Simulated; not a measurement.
# Ca2Na2C3O9, PBE: a self-consistent calculation at fixed positions

Program: an electronic-structure code (development build), plane waves with its own PAW datasets. The cell is a slab in vacuum. It was generated, and needn't be a real material.

## Input

Lengths are in Å, energies in eV and positions fractional. Keys for the starting density, mixing and convergence are left out.

```yaml
crystal:
  lattice:
    - [4.853018, 0.0, 0.0]
    - [-0.246326, -6.74631, 0.0]
    - [0.0, 0.0, 20.28046349]
  atoms:
    - { symbol: Ca, position: [0.535754, 0.845717, 0.58800071] }
    - { symbol: Ca, position: [0.507903, 0.683463, 0.41434697] }
    - { symbol: Na, position: [0.043868, 0.500672, 0.63074615] }
    - { symbol: Na, position: [0.525247, 0.331678, 0.53404751] }
    - { symbol: C, position: [0.023235, 0.078509, 0.61906567] }
    - { symbol: C, position: [0.019601, 0.64868, 0.49191813] }
    - { symbol: O, position: [0.029297, 0.8764, 0.61169759] }
    - { symbol: O, position: [0.018104, 0.749206, 0.43390952] }
    - { symbol: O, position: [0.799309, 0.169812, 0.61244685] }
    - { symbol: O, position: [0.247127, 0.610081, 0.52140566] }
    - { symbol: O, position: [0.276886, 0.175652, 0.61349074] }
    - { symbol: O, position: [0.781204, 0.623353, 0.52001573] }
    - { symbol: C, position: [0.510715, 0.115354, 0.42000008] }
    - { symbol: O, position: [0.503874, 0.024172, 0.36925385] }
    - { symbol: O, position: [0.505091, 0.314479, 0.41238297] }
    - { symbol: O, position: [0.503368, 0.028166, 0.47550754] }
kpoints:
  mp_grid: { grid: [4, 3, 1], shift: [0.0, 0.5, 0.0] }
magnetization:
  spin_polarized: false
scf:
  occupations: { method: fermi_dirac }
hamiltonian:
  pseudopotentials: { kind: paw }
  xc: pbe
basis:
  ecutwfc: 420
```

## Result

- Free energy: -12472.7123 eV per cell, -779.5445 eV per atom (its zero depends on the PAW datasets)
- Energy extrapolated to zero smearing: -12472.6795 eV per cell
- Valence electrons: 104
- k-points at the start of the run: 7
- Spin: not polarised

Electrons near each atom are the smooth valence density's integral over a sphere (radii in Å: Ca 1.40, Na 1.40, C 1.06, O 0.95). The spheres may overlap, only waves up to 11 Å⁻¹ are summed, and the values aren't ionic charges.

| Atom | Electrons |
|---|---|
| Ca 1 | 8.40 |
| Ca 2 | 8.37 |
| Na 3 | 8.22 |
| Na 4 | 8.47 |
| C 5 | 5.40 |
| C 6 | 5.67 |
| O 7 | 5.83 |
| O 8 | 5.82 |
| O 9 | 5.94 |
| O 10 | 5.96 |
| O 11 | 5.81 |
| O 12 | 5.97 |
| C 13 | 6.18 |
| O 14 | 6.05 |
| O 15 | 5.83 |
| O 16 | 5.98 |

Long-wave Fourier components of the smooth valence density, as its integral over the cell times exp(-iG·r), in electrons:

| h k l | d, Å | Re | Im |
|---|---|---|---|
| 0 0 1 | 20.280 | -87.8 | 11.2 |
| 0 0 2 | 10.140 | 47.9 | -15.5 |
| 0 0 3 | 6.760 | -4.29 | 10.5 |
| 0 1 0 | 6.746 | 2.99 | 6.20 |
| 0 1 1 | 6.401 | 3.27 | -7.48 |
| 0 1 -1 | 6.401 | -4.08 | -6.51 |
| 0 1 2 | 5.617 | -11.6 | 8.44 |
| 0 1 -2 | 5.617 | -0.08 | 8.62 |
| 0 0 4 | 5.070 | -23.6 | 0.06 |
| 1 0 0 | 4.850 | -16.0 | -0.96 |
| 0 1 3 | 4.775 | 17.6 | -7.70 |
| 0 1 -3 | 4.775 | 6.57 | -10.2 |
| 1 0 1 | 4.717 | 17.3 | 16.8 |
| 1 0 -1 | 4.717 | 13.8 | -16.3 |

This state isn't known to be the ground state.
